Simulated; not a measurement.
# Ba4Ge2Ga2N2, a composed functional: a self-consistent calculation at fixed positions

Program: an electronic-structure code (development build), plane waves with its own PAW datasets. The cell is disordered. It was generated, and needn't be a real material.

## Input

Lengths are in Å, energies in eV and positions fractional. Keys for the starting density, mixing and convergence are left out.

```yaml
crystal:
  lattice:
    - [8.135114, -0.903936, -0.347322]
    - [-0.311495, 5.959551, -1.242024]
    - [-2.120855, -0.670834, 6.22072]
  atoms:
    - { symbol: Ba, position: [0.741923, 0.096336, 0.564262] }
    - { symbol: Ba, position: [0.002393, 0.737183, 0.864199] }
    - { symbol: Ba, position: [0.84991, 0.262136, 0.146944] }
    - { symbol: Ba, position: [0.457271, 0.478587, 0.256356] }
    - { symbol: Ge, position: [0.334746, 0.061425, 0.409425] }
    - { symbol: Ge, position: [0.215226, 0.569542, 0.559078] }
    - { symbol: Ga, position: [0.289452, 0.060486, 0.776999] }
    - { symbol: Ga, position: [0.773504, 0.741136, 0.157554] }
    - { symbol: "N", position: [0.092049, 0.126012, 0.475445] }
    - { symbol: "N", position: [0.087255, 0.781184, 0.337022] }
kpoints:
  mp_grid: { grid: [3, 3, 3], shift: [0.0, 0.5, 0.0] }
magnetization:
  spin_polarized: false
scf:
  occupations: { method: gaussian, width: 0.0776 }
  lower_state_search: "off"
hamiltonian:
  pseudopotentials: { kind: paw }
  xc: { exchange: { rpw86: 0.23, pbe: 0.77 }, correlation: lda }
basis:
  ecutwfc: 420
```

## Result

- Free energy: -41209.7481 eV per cell, -4120.9748 eV per atom (its zero depends on the PAW datasets)
- Energy extrapolated to zero smearing: -41209.7338 eV per cell
- Valence electrons: 104
- k-points at the start of the run: 14
- Spin: not polarised

Electrons near each atom are the smooth valence density's integral over a sphere (radii in Å: Ba 1.40, Ge 1.40, Ga 1.40, N 1.02). The spheres may overlap, only waves up to 11 Å⁻¹ are summed, and the values aren't ionic charges.

| Atom | Electrons |
|---|---|
| Ba 1 | 7.51 |
| Ba 2 | 7.47 |
| Ba 3 | 7.51 |
| Ba 4 | 7.46 |
| Ge 5 | 12.90 |
| Ge 6 | 12.76 |
| Ga 7 | 11.97 |
| Ga 8 | 11.98 |
| N 9 | 4.55 |
| N 10 | 4.58 |

Long-wave Fourier components of the smooth valence density, as its integral over the cell times exp(-iG·r), in electrons:

| h k l | d, Å | Re | Im |
|---|---|---|---|
| 1 0 0 | 7.392 | 7.66 | -16.4 |
| 1 0 -1 | 5.875 | -11.7 | 20.5 |
| 0 0 1 | 5.797 | -18.5 | -9.75 |
| 0 1 0 | 5.640 | 12.0 | 4.15 |
| 1 -1 0 | 5.221 | 2.49 | -16.1 |
| 0 1 -1 | 5.023 | -9.37 | 1.10 |
| 1 1 -1 | 4.389 | -1.12 | -4.44 |
| 1 1 0 | 3.990 | -8.40 | 3.88 |
| 1 -1 1 | 3.954 | 11.3 | -17.8 |
| 2 0 -1 | 3.929 | 3.24 | 11.8 |
| 1 0 1 | 3.859 | 18.3 | 25.6 |
| 1 -1 -1 | 3.809 | 8.84 | 4.95 |
| 2 0 0 | 3.696 | -27.5 | 12.0 |
| 2 -1 0 | 3.569 | -19.6 | 10.9 |

This state isn't known to be the ground state.
